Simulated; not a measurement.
# Cs2Hg2Cl6, r2SCAN: a self-consistent calculation at fixed positions

Program: an electronic-structure code (development build), plane waves with its own PAW datasets. The cell is strained, with displaced atoms. It was generated, and needn't be a real material.

## Input

Lengths are in Å, energies in eV and positions fractional. Keys for the starting density, mixing and convergence are left out.

```yaml
crystal:
  lattice:
    - [5.1322, -0.069516, -5.330708]
    - [-0.132751, 5.330763, -0.063235]
    - [5.312316, -0.195986, 5.510824]
  atoms:
    - { symbol: Cs, position: [0.000543, 0.001559, 0.001802] }
    - { symbol: Cs, position: [0.493088, 0.005565, 0.496468] }
    - { symbol: Hg, position: [0.007764, 0.505821, 0.50929] }
    - { symbol: Hg, position: [0.494653, 0.504258, 0.005957] }
    - { symbol: Cl, position: [0.253443, 0.51321, 0.751528] }
    - { symbol: Cl, position: [0.745894, 0.492269, 0.249692] }
    - { symbol: Cl, position: [0.011197, 0.009024, 0.506979] }
    - { symbol: Cl, position: [0.511855, 0.009328, 0.999376] }
    - { symbol: Cl, position: [0.235033, 0.497933, 0.247301] }
    - { symbol: Cl, position: [0.748699, 0.506383, 0.746968] }
kpoints:
  mp_grid: { grid: [3, 4, 3], shift: [0.0, 0.0, 0.0] }
magnetization:
  spin_polarized: false
scf:
  occupations: { method: fermi_dirac }
  lower_state_search: "off"
hamiltonian:
  pseudopotentials: { kind: paw }
  xc: r2scan
basis:
  ecutwfc: 500
```

## Result

- Free energy: -45542.7587 eV per cell, -4554.2759 eV per atom (its zero depends on the PAW datasets)
- Energy extrapolated to zero smearing: -45542.7500 eV per cell
- Valence electrons: 100
- k-points at the start of the run: 19
- Spin: not polarised

Electrons near each atom are the smooth valence density's integral over a sphere (radii in Å: Cs 1.40, Hg 1.40, Cl 1.28). The spheres may overlap, only waves up to 11 Å⁻¹ are summed, and the values aren't ionic charges.

| Atom | Electrons |
|---|---|
| Cs 1 | 6.67 |
| Cs 2 | 6.67 |
| Hg 3 | 18.41 |
| Hg 4 | 18.40 |
| Cl 5 | 6.23 |
| Cl 6 | 6.20 |
| Cl 7 | 6.21 |
| Cl 8 | 6.21 |
| Cl 9 | 6.21 |
| Cl 10 | 6.19 |

Long-wave Fourier components of the smooth valence density, as its integral over the cell times exp(-iG·r), in electrons:

| h k l | d, Å | Re | Im |
|---|---|---|---|
| 0 0 1 | 7.641 | 0.09 | 0.44 |
| 1 0 0 | 7.394 | 0.24 | -1.75 |
| 1 0 -1 | 5.417 | -32.9 | -0.27 |
| 0 1 0 | 5.325 | -32.8 | 0.48 |
| 1 0 1 | 5.215 | -32.6 | 2.40 |
| 0 1 -1 | 4.479 | 0.91 | 0.20 |
| 1 -1 0 | 4.362 | -0.60 | 0.73 |
| 1 1 0 | 4.280 | 0.26 | 1.28 |
| 0 1 1 | 4.266 | -1.00 | -0.27 |
| 1 1 -1 | 3.840 | 28.8 | 0.93 |
| 1 -1 1 | 3.822 | 28.6 | 0.66 |
| 0 0 2 | 3.821 | 28.5 | -3.34 |
| 1 -1 -1 | 3.756 | 28.3 | 2.15 |
| 2 0 0 | 3.697 | 28.0 | -2.35 |

This state isn't known to be the ground state.
